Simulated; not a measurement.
# NdO6C3H3, r2SCAN: a self-consistent calculation at fixed positions

Program: an electronic-structure code (development build), plane waves with its own PAW datasets. The cell is disordered. It was generated, and needn't be a real material.

## Input

Lengths are in Å, energies in eV and positions fractional. Keys for the starting density, mixing and convergence are left out.

```yaml
crystal:
  lattice:
    - [5.328859, 0.059064, 0.443579]
    - [-0.198668, 5.168603, 0.202438]
    - [0.622524, 0.87207, 5.141481]
  atoms:
    - { symbol: Nd, position: [0.104195, 0.496207, 0.490252] }
    - { symbol: O, position: [0.822217, 0.427812, 0.056178] }
    - { symbol: O, position: [0.803878, 0.062715, 0.902066] }
    - { symbol: O, position: [0.435722, 0.981636, 0.958299] }
    - { symbol: O, position: [0.686503, 0.736531, 0.81224] }
    - { symbol: O, position: [0.115659, 0.157947, 0.015564] }
    - { symbol: O, position: [0.886186, 0.017626, 0.359834] }
    - { symbol: C, position: [0.471242, 0.058211, 0.556471] }
    - { symbol: C, position: [0.505876, 0.380403, 0.828735] }
    - { symbol: C, position: [0.068311, 0.791205, 0.939952] }
    - { symbol: H, position: [0.615299, 0.163289, 0.214366] }
    - { symbol: H, position: [0.576518, 0.668974, 0.549163] }
    - { symbol: H, position: [0.534733, 0.705201, 0.134057] }
kpoints:
  mp_grid: { grid: [4, 4, 4], shift: [0.5, 0.5, 0.5] }
magnetization:
  spin_polarized: false
scf:
  occupations: { method: cold, width: 0.071 }
  lower_state_search: standard
hamiltonian:
  pseudopotentials: { kind: paw }
  xc: r2scan
basis:
  ecutwfc: 500
```

## Result

- Free energy: -11516.0101 eV per cell, -885.8469 eV per atom (its zero depends on the PAW datasets)
- Energy extrapolated to zero smearing: -11516.0068 eV per cell
- Valence electrons: 65
- k-points at the start of the run: 32
- Spin: not polarised

Electrons near each atom are the smooth valence density's integral over a sphere (radii in Å: Nd 1.40, O 0.95, C 1.06, H 0.66). The spheres may overlap, only waves up to 11 Å⁻¹ are summed, and the values aren't ionic charges.

| Atom | Electrons |
|---|---|
| Nd 1 | 11.22 |
| O 2 | 5.34 |
| O 3 | 5.32 |
| O 4 | 5.33 |
| O 5 | 5.35 |
| O 6 | 5.30 |
| O 7 | 5.31 |
| C 8 | 3.00 |
| C 9 | 3.03 |
| C 10 | 2.99 |
| H 11 | 0.40 |
| H 12 | 0.48 |
| H 13 | 0.43 |

Long-wave Fourier components of the smooth valence density, as the integral over the cell of the density times exp(-iG·r), in electrons:

| h k l | d, Å | Re | Im |
|---|---|---|---|
| 1 0 0 | 5.227 | 7.88 | 5.85 |
| 0 1 0 | 5.061 | 4.39 | -3.17 |
| 0 0 1 | 5.031 | 9.71 | 6.18 |
| 1 0 1 | 4.078 | -5.62 | -1.02 |
| 0 1 1 | 4.011 | 5.19 | -2.01 |
| 1 -1 0 | 3.764 | -3.02 | 6.90 |
| 1 1 0 | 3.520 | -6.78 | 0.17 |
| 1 1 1 | 3.374 | 3.21 | -17.0 |
| 1 0 -1 | 3.295 | -1.27 | 13.4 |
| 0 1 -1 | 3.245 | 12.2 | -2.96 |
| 1 -1 -1 | 3.019 | 2.01 | -8.73 |
| 1 -1 1 | 3.008 | 4.07 | -3.86 |
| 2 0 0 | 2.613 | 2.20 | -1.35 |
| 1 1 -1 | 2.560 | 2.96 | -6.69 |

This state isn't known to be the ground state. Spin polarisation was switched off, and a magnetic state may lie much lower.
